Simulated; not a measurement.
# InAlBr4, r2SCAN: a self-consistent calculation at fixed positions

Program: an electronic-structure code (development build), plane waves with its own PAW datasets. The cell is a known structure type with other elements put in, then strained and with its atoms displaced. It was generated, and needn't be a real material.

## Input

Lengths are in Å, energies in eV and positions fractional. Keys for the starting density, mixing and convergence are left out.

```yaml
crystal:
  lattice:
    - [4.435551, 0.004798, -0.00141]
    - [0.004798, 4.444605, -0.014558]
    - [-0.002483, -0.025629, 7.924875]
  atoms:
    - { symbol: In, position: [0.006324, 0.023828, 0.989129] }
    - { symbol: Al, position: [0.484396, 0.481216, 0.503883] }
    - { symbol: Br, position: [0.465489, 0.015814, 0.496308] }
    - { symbol: Br, position: [0.963123, 0.512365, 0.487801] }
    - { symbol: Br, position: [0.498124, 0.475055, 0.206844] }
    - { symbol: Br, position: [0.465742, 0.487663, 0.778466] }
kpoints:
  mp_grid: { grid: [4, 4, 3], shift: [0.0, 0.5, 0.5] }
magnetization:
  spin_polarized: false
scf:
  occupations: { method: fermi_dirac }
  lower_state_search: "off"
hamiltonian:
  pseudopotentials: { kind: paw }
  xc: r2scan
basis:
  ecutwfc: 500
```

## Result

- Free energy: -17325.9353 eV per cell, -2887.6559 eV per atom (its zero depends on the PAW datasets)
- Energy extrapolated to zero smearing: -17325.9353 eV per cell
- Valence electrons: 44
- k-points at the start of the run: 24
- Spin: not polarised

Electrons near each atom are the smooth valence density's integral over a sphere (radii in Å: In 1.40, Al 1.40, Br 1.40). The spheres may overlap, only waves up to 11 Å⁻¹ are summed, and the values aren't ionic charges.

| Atom | Electrons |
|---|---|
| In 1 | 11.17 |
| Al 2 | 3.48 |
| Br 3 | 6.51 |
| Br 4 | 6.50 |
| Br 5 | 6.21 |
| Br 6 | 6.29 |

Long-wave Fourier components of the smooth valence density, as its integral over the cell times exp(-iG·r), in electrons:

| h k l | d, Å | Re | Im |
|---|---|---|---|
| 0 0 1 | 7.925 | -0.22 | 0.35 |
| 0 1 0 | 4.444 | -1.05 | -2.82 |
| 1 0 0 | 4.436 | -0.92 | -1.47 |
| 0 0 2 | 3.962 | 10.8 | 1.28 |
| 0 1 -1 | 3.887 | 8.21 | -1.98 |
| 1 0 -1 | 3.872 | 7.21 | -0.90 |
| 1 0 1 | 3.869 | 9.02 | -0.13 |
| 0 1 1 | 3.866 | 7.77 | -0.61 |
| 1 1 0 | 3.143 | 7.98 | -0.75 |
| 1 -1 0 | 3.136 | 8.45 | -1.19 |
| 0 1 -2 | 2.967 | 12.1 | -1.90 |
| 1 0 -2 | 2.956 | 11.9 | -1.51 |
| 1 0 2 | 2.954 | 12.1 | 2.21 |
| 0 1 2 | 2.948 | 12.0 | 0.55 |

This state isn't known to be the ground state.
